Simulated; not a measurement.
# Ba2Mg2F8, a composed functional: a self-consistent calculation at fixed positions

Program: an electronic-structure code (development build), plane waves with its own PAW datasets. The cell matches entry 2104448 of the Crystallography Open Database, at 1.013 times its volume per atom.

## Input

Lengths are in Å, energies in eV and positions fractional. Keys for the starting density, mixing and convergence are left out.

```yaml
crystal:
  lattice:
    - [4.136509, 0.0, 0.0]
    - [2.068254, -7.262038, 0.0]
    - [0.0, 0.0, -5.836213]
  atoms:
    - { symbol: Ba, position: [0.85147, 0.29706, 0.4637] }
    - { symbol: Ba, position: [0.14853, 0.70294, 0.9637] }
    - { symbol: Mg, position: [0.4135, 0.173, 0.0] }
    - { symbol: Mg, position: [0.5865, 0.827, 0.5] }
    - { symbol: F, position: [0.3064, 0.3872, 0.197] }
    - { symbol: F, position: [0.6936, 0.6128, 0.697] }
    - { symbol: F, position: [0.3344, 0.3312, 0.7394] }
    - { symbol: F, position: [0.6656, 0.6688, 0.2394] }
    - { symbol: F, position: [0.4727, 0.0546, 0.3082] }
    - { symbol: F, position: [0.5273, 0.9454, 0.8082] }
    - { symbol: F, position: [0.9219, 0.1562, 0.0101] }
    - { symbol: F, position: [0.0781, 0.8438, 0.5101] }
kpoints:
  mp_grid: { grid: [5, 3, 3], shift: [0.0, 0.0, 0.0] }
magnetization:
  spin_polarized: false
scf:
  occupations: { method: fermi_dirac }
  lower_state_search: "off"
hamiltonian:
  pseudopotentials: { kind: paw }
  xc:
    exchange: { pbe: { weight: 1.0, kappa: 1.092, mu: 0.182 } }
    correlation: lyp
basis:
  ecutwfc: 420
```

## Result

- Free energy: -22139.1097 eV per cell, -1844.9258 eV per atom (its zero depends on the PAW datasets)
- Energy extrapolated to zero smearing: -22139.1097 eV per cell
- Valence electrons: 96
- k-points at the start of the run: 16
- Spin: not polarised

Electrons near each atom are the smooth valence density's integral over a sphere (radii in Å: Ba 1.40, Mg 1.40, F 0.96). The spheres may overlap, only waves up to 11 Å⁻¹ are summed, and the values aren't ionic charges.

| Atom | Electrons |
|---|---|
| Ba 1 | 7.34 |
| Ba 2 | 7.34 |
| Mg 3 | 9.96 |
| Mg 4 | 9.96 |
| F 5 | 6.76 |
| F 6 | 6.76 |
| F 7 | 6.75 |
| F 8 | 6.75 |
| F 9 | 6.76 |
| F 10 | 6.76 |
| F 11 | 6.73 |
| F 12 | 6.73 |

Long-wave Fourier components of the smooth valence density, as its integral over the cell times exp(-iG·r), in electrons:

| h k l | d, Å | Re | Im |
|---|---|---|---|
| 0 1 0 | 7.262 | 7.20 | 0.00 |
| 0 1 1 | 4.549 | -4.00 | -14.6 |
| 0 1 -1 | 4.549 | 4.00 | -14.6 |
| 1 0 0 | 3.978 | -19.1 | 0.00 |
| 1 1 0 | 3.978 | -19.1 | 0.00 |
| 0 2 0 | 3.631 | -16.2 | 0.00 |
| 1 0 1 | 3.287 | -0.33 | -10.6 |
| 1 0 -1 | 3.287 | 0.33 | -10.6 |
| 1 1 1 | 3.287 | 0.33 | 10.6 |
| 1 1 -1 | 3.287 | -0.33 | 10.6 |
| 1 2 0 | 3.145 | 6.34 | 0.00 |
| 1 -1 0 | 3.145 | 6.34 | 0.00 |
| 0 2 1 | 3.083 | -5.50 | -20.6 |
| 0 2 -1 | 3.083 | 5.50 | -20.6 |

This state isn't known to be the ground state.
